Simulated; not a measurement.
# Ba2Sb2Li2, r2SCAN0: a self-consistent calculation at fixed positions

Program: an electronic-structure code (development build), plane waves with its own PAW datasets. The cell is strained, with displaced atoms. It was generated, and needn't be a real material.

## Input

Lengths are in Å, energies in eV and positions fractional. Keys for the starting density, mixing and convergence are left out.

```yaml
crystal:
  lattice:
    - [4.842874, 0.136409, -0.098457]
    - [-2.303304, 4.088523, -0.012948]
    - [-0.181188, -0.132123, 9.297324]
  atoms:
    - { symbol: Ba, position: [0.080619, 0.025605, 0.997203] }
    - { symbol: Ba, position: [0.023909, 0.034562, 0.461144] }
    - { symbol: Sb, position: [0.631533, 0.322913, 0.234589] }
    - { symbol: Sb, position: [0.363464, 0.637595, 0.742962] }
    - { symbol: Li, position: [0.364563, 0.743702, 0.281245] }
    - { symbol: Li, position: [0.637422, 0.296332, 0.7116] }
kpoints:
  mp_grid: { grid: [3, 3, 1], shift: [0, 0, 0] }
magnetization:
  spin_polarized: false
scf:
  occupations: { method: fermi_dirac }
hamiltonian:
  pseudopotentials: { kind: paw }
  xc: r2scan0
basis:
  ecutwfc: 500
```

## Result

The hybrid ran on the mesh above. Its free energy and density were then corrected to a 4×4×2 mesh, by adding the change that an r2SCAN run showed between the two meshes.

- Free energy: -25343.8159 eV per cell, -4223.9693 eV per atom (its zero depends on the PAW datasets)
- Valence electrons: 56
- k-points at the start of the run: 5
- Spin: not polarised

Electrons near each atom are the smooth valence density's integral over a sphere (radii in Å: Ba 1.40, Sb 1.40, Li 1.40). The spheres may overlap, only waves up to 11 Å⁻¹ are summed, and the values aren't ionic charges.

| Atom | Electrons |
|---|---|
| Ba 1 | 7.34 |
| Ba 2 | 7.35 |
| Sb 3 | 13.32 |
| Sb 4 | 13.21 |
| Li 5 | 2.79 |
| Li 6 | 2.72 |

Long-wave Fourier components of the smooth valence density, as the integral over the cell of the density times exp(-iG·r), in electrons:

| h k l | d, Å | Re | Im |
|---|---|---|---|
| 0 0 1 | 9.289 | -0.20 | -1.84 |
| 0 0 2 | 4.644 | -16.6 | -0.53 |
| 1 0 0 | 4.283 | -7.85 | -3.72 |
| 0 1 0 | 4.151 | -2.44 | -3.50 |
| 1 -1 0 | 4.080 | 1.87 | -1.17 |
| 1 0 -1 | 3.963 | -13.4 | 0.19 |
| 0 1 -1 | 3.829 | 14.3 | 2.85 |
| 1 0 1 | 3.820 | 12.5 | -1.41 |
| 1 -1 -1 | 3.762 | 17.3 | -4.75 |
| 0 1 1 | 3.751 | -13.7 | -4.71 |
| 1 -1 1 | 3.709 | -16.9 | -1.64 |
| 1 0 -2 | 3.227 | 19.3 | -5.84 |
| 0 1 -2 | 3.138 | 19.4 | -3.59 |
| 0 0 3 | 3.096 | 1.80 | -2.34 |

This state isn't known to be the ground state.
